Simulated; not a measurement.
# EuGeS4Li2, a composed functional: a self-consistent calculation at fixed positions

Program: an electronic-structure code (development build), plane waves with its own PAW datasets. The cell is strained, with displaced atoms. It was generated, and needn't be a real material.

## Input

Lengths are in Å, energies in eV and positions fractional. Keys for the starting density, mixing and convergence are left out.

```yaml
crystal:
  lattice:
    - [-3.181465, 3.264571, 3.79588]
    - [3.177208, -3.197732, 3.73542]
    - [3.162366, 3.178633, -3.73904]
  atoms:
    - { symbol: Eu, position: [0.998639, 0.994757, 0.000369] }
    - { symbol: Ge, position: [0.495254, 0.5175, 0.996619] }
    - { symbol: S, position: [0.457676, 0.458906, 0.597487] }
    - { symbol: S, position: [0.550028, 0.135943, 0.007408] }
    - { symbol: S, position: [0.855956, 0.855551, 0.384874] }
    - { symbol: S, position: [0.134557, 0.531717, 0.989285] }
    - { symbol: Li, position: [0.741794, 0.242262, 0.493719] }
    - { symbol: Li, position: [0.238923, 0.732321, 0.489456] }
kpoints:
  mp_grid: { grid: [4, 4, 4], shift: [0.5, 0.0, 0.0] }
magnetization:
  spin_polarized: false
scf:
  occupations: { method: fermi_dirac, width: 0.0273 }
  lower_state_search: "off"
hamiltonian:
  pseudopotentials: { kind: paw }
  xc: { exchange: rpw86, correlation: pbe }
basis:
  ecutwfc: 420
```

## Result

- Free energy: -17235.5853 eV per cell, -2154.4482 eV per atom (its zero depends on the PAW datasets)
- Energy extrapolated to zero smearing: -17235.5678 eV per cell
- Valence electrons: 61
- k-points at the start of the run: 32
- Spin: not polarised

Electrons near each atom are the smooth valence density's integral over a sphere (radii in Å: Eu 1.40, Ge 1.40, S 1.32, Li 1.40). The spheres may overlap, only waves up to 11 Å⁻¹ are summed, and the values aren't ionic charges.

| Atom | Electrons |
|---|---|
| Eu 1 | 14.72 |
| Ge 2 | 13.64 |
| S 3 | 5.54 |
| S 4 | 5.41 |
| S 5 | 5.54 |
| S 6 | 5.53 |
| Li 7 | 3.03 |
| Li 8 | 2.94 |

Long-wave Fourier components of the smooth valence density, as its integral over the cell times exp(-iG·r), in electrons:

| h k l | d, Å | Re | Im |
|---|---|---|---|
| 1 0 0 | 4.939 | -1.39 | 0.17 |
| 0 1 -1 | 4.853 | -1.12 | 2.55 |
| 1 0 -1 | 4.852 | -1.70 | 0.34 |
| 0 1 0 | 4.847 | -1.66 | 1.58 |
| 1 -1 0 | 4.532 | 21.0 | 1.75 |
| 0 0 1 | 4.505 | 21.4 | -0.32 |
| 1 1 -1 | 3.765 | 11.5 | -0.89 |
| 1 -1 1 | 3.221 | 14.0 | 1.36 |
| 1 -1 -1 | 3.170 | 14.5 | 1.17 |
| 2 0 -1 | 2.915 | 22.0 | -7.79 |
| 1 1 0 | 2.906 | 21.8 | 8.50 |
| 0 2 -1 | 2.877 | 21.9 | -9.32 |
| 1 1 -2 | 2.873 | 22.0 | 7.29 |
| 2 -1 0 | 2.704 | 1.18 | 2.27 |

A later search on this cell and these settings reached a state 3.1 meV per atom lower, so the state above isn't the ground state.
